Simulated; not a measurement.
# NbRh, a composed functional: a self-consistent calculation at fixed positions

Program: an electronic-structure code (development build), plane waves with its own PAW datasets. The cell is a known structure type with other elements put in, at an estimated volume. It was generated, and needn't be a real material.

## Input

Lengths are in Å, energies in eV and positions fractional. Keys for the starting density, mixing and convergence are left out.

```yaml
crystal:
  lattice:
    - [0.0, 2.34120063, 2.34120063]
    - [2.34120063, 0.0, 2.34120063]
    - [2.34120063, 2.34120063, 0.0]
  atoms:
    - { symbol: Nb, position: [0.5, 0.5, 0.5] }
    - { symbol: Rh, position: [0.0, 0.0, 0.0] }
kpoints:
  mp_grid: { grid: [7, 7, 7], shift: [0.0, 0.0, 0.0] }
magnetization:
  spin_polarized: false
scf:
  occupations: { method: fermi_dirac }
  lower_state_search: "off"
hamiltonian:
  pseudopotentials: { kind: paw }
  xc:
    exchange: { pbe: { weight: 1.0, kappa: 0.799, mu: 0.158 } }
    correlation: pbesol
basis:
  ecutwfc: 420
```

## Result

- Free energy: -10881.8104 eV per cell, -5440.9052 eV per atom (its zero depends on the PAW datasets)
- Energy extrapolated to zero smearing: -10881.7867 eV per cell
- Valence electrons: 30
- k-points at the start of the run: 20
- Spin: not polarised

Electrons near each atom are the smooth valence density's integral over a sphere (radii in Å: Nb 1.40, Rh 1.40). The spheres may overlap, only waves up to 11 Å⁻¹ are summed, and the values aren't ionic charges.

| Atom | Electrons |
|---|---|
| Nb 1 | 12.55 |
| Rh 2 | 17.57 |

Long-wave Fourier components of the smooth valence density, as its integral over the cell times exp(-iG·r), in electrons:

| h k l | d, Å | Re | Im |
|---|---|---|---|
| 0 0 1 | 2.703 | 3.72 | 0.00 |
| 0 1 0 | 2.703 | 3.72 | 0.00 |
| 1 0 0 | 2.703 | 3.72 | 0.00 |
| 1 1 1 | 2.703 | 3.72 | 0.00 |
| 0 1 1 | 2.341 | 13.2 | 0.00 |
| 1 0 1 | 2.341 | 13.2 | 0.00 |
| 1 1 0 | 2.341 | 13.2 | 0.00 |
| 0 1 -1 | 1.655 | 7.12 | 0.00 |
| 1 0 -1 | 1.655 | 7.12 | 0.00 |
| 1 1 2 | 1.655 | 7.12 | 0.00 |
| 1 -1 0 | 1.655 | 7.12 | 0.00 |
| 1 2 1 | 1.655 | 7.12 | 0.00 |
| 2 1 1 | 1.655 | 7.12 | 0.00 |
| 0 1 2 | 1.412 | 1.75 | 0.00 |

This state isn't known to be the ground state.
